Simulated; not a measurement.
# Rh4Tb2Ge3As, a composed functional +U: a self-consistent calculation at fixed positions

Program: an electronic-structure code (development build), plane waves with its own PAW datasets. The cell is a crystal's, with a point defect. It was generated, and needn't be a real material.

## Input

Lengths are in Å, energies in eV and positions fractional. Keys for the starting density, mixing and convergence are left out.

```yaml
crystal:
  lattice:
    - [0.184174, 8.183005, -0.088412]
    - [4.031029, 0.092087, -0.001906]
    - [2.063944, 2.147133, -5.250472]
  atoms:
    - { symbol: Rh, position: [0.373753, 0.214461, 0.495129] }
    - { symbol: Rh, position: [0.886859, 0.229026, 0.49328] }
    - { symbol: Rh, position: [0.119656, 0.763552, 0.519948] }
    - { symbol: Rh, position: [0.622143, 0.76185, 0.510476] }
    - { symbol: Tb, position: [0.006046, 0.042883, 0.032709] }
    - { symbol: Tb, position: [0.511878, 0.969379, 0.999523] }
    - { symbol: Ge, position: [0.173822, 0.386159, 0.274236] }
    - { symbol: Ge, position: [0.70435, 0.34065, 0.20044] }
    - { symbol: Ge, position: [0.314578, 0.594688, 0.763834] }
    - { symbol: As, position: [0.827646, 0.664479, 0.780074] }
kpoints:
  mp_grid: { grid: [3, 5, 4], shift: [0.0, 0.0, 0.0] }
magnetization:
  spin_polarized: false
scf:
  occupations: { method: fermi_dirac }
hamiltonian:
  pseudopotentials: { kind: paw }
  xc:
    exchange: { pbe: { weight: 1.0, kappa: 1.007, mu: 0.2057 } }
    correlation: pbesol
  hubbard:
    projectors: all-electron-ortho-atomic
    sites: [{ species: Tb, l: f, u_eff: 3.08 }]
basis:
  ecutwfc: 420
```

## Result

- Free energy: -63242.7285 eV per cell, -6324.2729 eV per atom (its zero depends on the PAW datasets)
- Energy extrapolated to zero smearing: -63242.5572 eV per cell
- Valence electrons: 163
- k-points at the start of the run: 31
- Spin: not polarised

Electrons near each atom are the smooth valence density's integral over a sphere (radii in Å: Rh 1.40, Tb 1.40, Ge 1.40, As 1.40). The spheres may overlap, only waves up to 11 Å⁻¹ are summed, and the values aren't ionic charges.

| Atom | Electrons |
|---|---|
| Rh 1 | 16.48 |
| Rh 2 | 16.67 |
| Rh 3 | 16.68 |
| Rh 4 | 16.40 |
| Tb 5 | 16.90 |
| Tb 6 | 16.82 |
| Ge 7 | 13.69 |
| Ge 8 | 13.48 |
| Ge 9 | 13.39 |
| As 10 | 14.79 |

Eigenvalues of the Hubbard occupation matrices (for one spin):

- Tb 5 4f: 0.05 0.06 0.12 0.99 1.00 1.00 1.00
- Tb 6 4f: 0.05 0.06 0.13 1.00 1.00 1.00 1.00

Long-wave Fourier components of the smooth valence density, as its integral over the cell times exp(-iG·r), in electrons:

| h k l | d, Å | Re | Im |
|---|---|---|---|
| 1 0 0 | 7.559 | 4.78 | 1.12 |
| 1 0 1 | 5.360 | -1.45 | 3.79 |
| 0 0 1 | 5.226 | -21.4 | -0.27 |
| 2 0 1 | 3.835 | -8.56 | -2.59 |
| 2 0 0 | 3.780 | 0.58 | -0.60 |
| 0 1 1 | 3.759 | -18.4 | -4.14 |
| 0 1 0 | 3.758 | 3.84 | -1.08 |
| 1 0 -1 | 3.691 | -2.98 | 10.2 |
| 1 1 1 | 3.630 | -1.70 | -9.05 |
| 1 -1 0 | 3.505 | -0.39 | 9.39 |
| 1 1 0 | 3.241 | -3.46 | -0.94 |
| 1 -1 -1 | 3.152 | -4.41 | -3.10 |
| 2 1 1 | 2.936 | 15.6 | -8.54 |
| 1 0 2 | 2.825 | 2.07 | 0.04 |

This state isn't known to be the ground state.
